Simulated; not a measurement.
# Cu3SbS4, r2SCAN: a self-consistent calculation at fixed positions

Program: an electronic-structure code (development build), plane waves with its own PAW datasets. The cell is a known structure type with other elements put in, at an estimated volume. It was generated, and needn't be a real material.

## Input

Lengths are in Å, energies in eV and positions fractional. Keys for the starting density, mixing and convergence are left out.

```yaml
crystal:
  lattice:
    - [0.0, 5.501707, 0.0]
    - [5.501707, 0.0, 0.0]
    - [2.750854, 2.750854, -5.481395]
  atoms:
    - { symbol: Cu, position: [0.5, 0.5, 0.0] }
    - { symbol: Sb, position: [0.0, 0.0, 0.0] }
    - { symbol: S, position: [0.61081, 0.61081, 0.26258] }
    - { symbol: S, position: [0.38919, 0.87339, 0.73742] }
    - { symbol: S, position: [0.12661, 0.12661, 0.26258] }
    - { symbol: S, position: [0.87339, 0.38919, 0.73742] }
    - { symbol: Cu, position: [0.75, 0.25, 0.5] }
    - { symbol: Cu, position: [0.25, 0.75, 0.5] }
kpoints:
  mp_grid: { grid: [4, 4, 4], shift: [0.0, 0.0, 0.0] }
magnetization:
  spin_polarized: false
scf:
  occupations: { method: methfessel_paxton, width: 0.0352 }
  lower_state_search: "off"
hamiltonian:
  pseudopotentials: { kind: paw }
  xc: r2scan
basis:
  ecutwfc: 500
```

## Result

- Free energy: -30018.4275 eV per cell, -3752.3034 eV per atom (its zero depends on the PAW datasets)
- Energy extrapolated to zero smearing: -30018.4275 eV per cell
- Valence electrons: 96
- k-points at the start of the run: 13
- Spin: not polarised

Electrons near each atom are the smooth valence density's integral over a sphere (radii in Å: Cu 1.40, Sb 1.40, S 1.32). The spheres may overlap, only waves up to 11 Å⁻¹ are summed, and the values aren't ionic charges.

| Atom | Electrons |
|---|---|
| Cu 1 | 18.56 |
| Sb 2 | 13.08 |
| S 3 | 5.39 |
| S 4 | 5.39 |
| S 5 | 5.39 |
| S 6 | 5.39 |
| Cu 7 | 18.64 |
| Cu 8 | 18.64 |

Long-wave Fourier components of the smooth valence density, as its integral over the cell times exp(-iG·r), in electrons:

| h k l | d, Å | Re | Im |
|---|---|---|---|
| 0 0 1 | 5.481 | -6.56 | 0.00 |
| 0 1 0 | 4.917 | -5.86 | 0.00 |
| 0 1 1 | 4.917 | -5.86 | 0.00 |
| 1 0 0 | 4.917 | -5.86 | 0.00 |
| 1 0 1 | 4.917 | -5.86 | 0.00 |
| 1 1 1 | 3.890 | -5.65 | 0.00 |
| 1 -1 0 | 3.890 | -5.65 | 0.00 |
| 1 1 0 | 3.172 | 53.9 | -11.4 |
| 1 1 2 | 3.172 | 53.9 | 11.4 |
| 1 -1 1 | 3.172 | 53.9 | -11.4 |
| 1 -1 -1 | 3.172 | 53.9 | 11.4 |
| 0 1 2 | 3.044 | -5.50 | 0.00 |
| 0 1 -1 | 3.044 | -5.50 | 0.00 |
| 1 0 2 | 3.044 | -5.50 | 0.00 |

This state isn't known to be the ground state.
